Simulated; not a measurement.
# Zn2P2Ca, PBE: a self-consistent calculation at fixed positions

Program: an electronic-structure code (development build), plane waves with its own PAW datasets. The cell is disordered. It was generated, and needn't be a real material.

## Input

Lengths are in Å, energies in eV and positions fractional. Keys for the starting density, mixing and convergence are left out.

```yaml
crystal:
  lattice:
    - [4.979596, 0.150769, -0.121751]
    - [0.355921, 3.962523, -3.336072]
    - [0.308041, 1.073275, 4.429693]
  atoms:
    - { symbol: Zn, position: [0.861565, 0.959707, 0.048148] }
    - { symbol: Zn, position: [0.904357, 0.563174, 0.324391] }
    - { symbol: P, position: [0.462265, 0.905543, 0.39124] }
    - { symbol: P, position: [0.91494, 0.208288, 0.669649] }
    - { symbol: Ca, position: [0.379944, 0.536753, 0.711128] }
kpoints:
  mp_grid: { grid: [4, 4, 5], shift: [0.5, 0.0, 0.5] }
magnetization:
  spin_polarized: false
scf:
  occupations: { method: fermi_dirac }
  lower_state_search: "off"
hamiltonian:
  pseudopotentials: { kind: paw }
  xc: pbe
basis:
  ecutwfc: 420
```

## Result

- Free energy: -9966.6521 eV per cell, -1993.3304 eV per atom (its zero depends on the PAW datasets)
- Energy extrapolated to zero smearing: -9966.6000 eV per cell
- Valence electrons: 44
- k-points at the start of the run: 40
- Spin: not polarised

Electrons near each atom are the smooth valence density's integral over a sphere (radii in Å: Zn 1.40, P 1.39, Ca 1.40). The spheres may overlap, only waves up to 11 Å⁻¹ are summed, and the values aren't ionic charges.

| Atom | Electrons |
|---|---|
| Zn 1 | 11.13 |
| Zn 2 | 11.09 |
| P 3 | 4.33 |
| P 4 | 4.26 |
| Ca 5 | 8.50 |

Long-wave Fourier components of the smooth valence density, as its integral over the cell times exp(-iG·r), in electrons:

| h k l | d, Å | Re | Im |
|---|---|---|---|
| 1 0 0 | 4.925 | 9.09 | 9.33 |
| 0 1 0 | 4.616 | -3.20 | 6.84 |
| 0 1 -1 | 4.101 | 6.35 | 2.61 |
| 0 0 1 | 4.080 | -0.45 | -4.05 |
| 1 1 0 | 3.640 | 0.57 | 6.04 |
| 1 0 1 | 3.326 | 13.2 | -4.49 |
| 1 1 -1 | 3.180 | 8.40 | -4.12 |
| 1 -1 0 | 3.148 | 3.17 | 5.12 |
| 1 -1 1 | 3.123 | -1.11 | 11.3 |
| 1 0 -1 | 2.985 | -5.15 | 14.1 |
| 0 2 -1 | 2.559 | 3.66 | 9.65 |
| 0 1 1 | 2.543 | 14.0 | -0.56 |
| 2 0 0 | 2.462 | 3.14 | 20.3 |
| 1 1 1 | 2.410 | 3.98 | 17.4 |

This state isn't known to be the ground state.
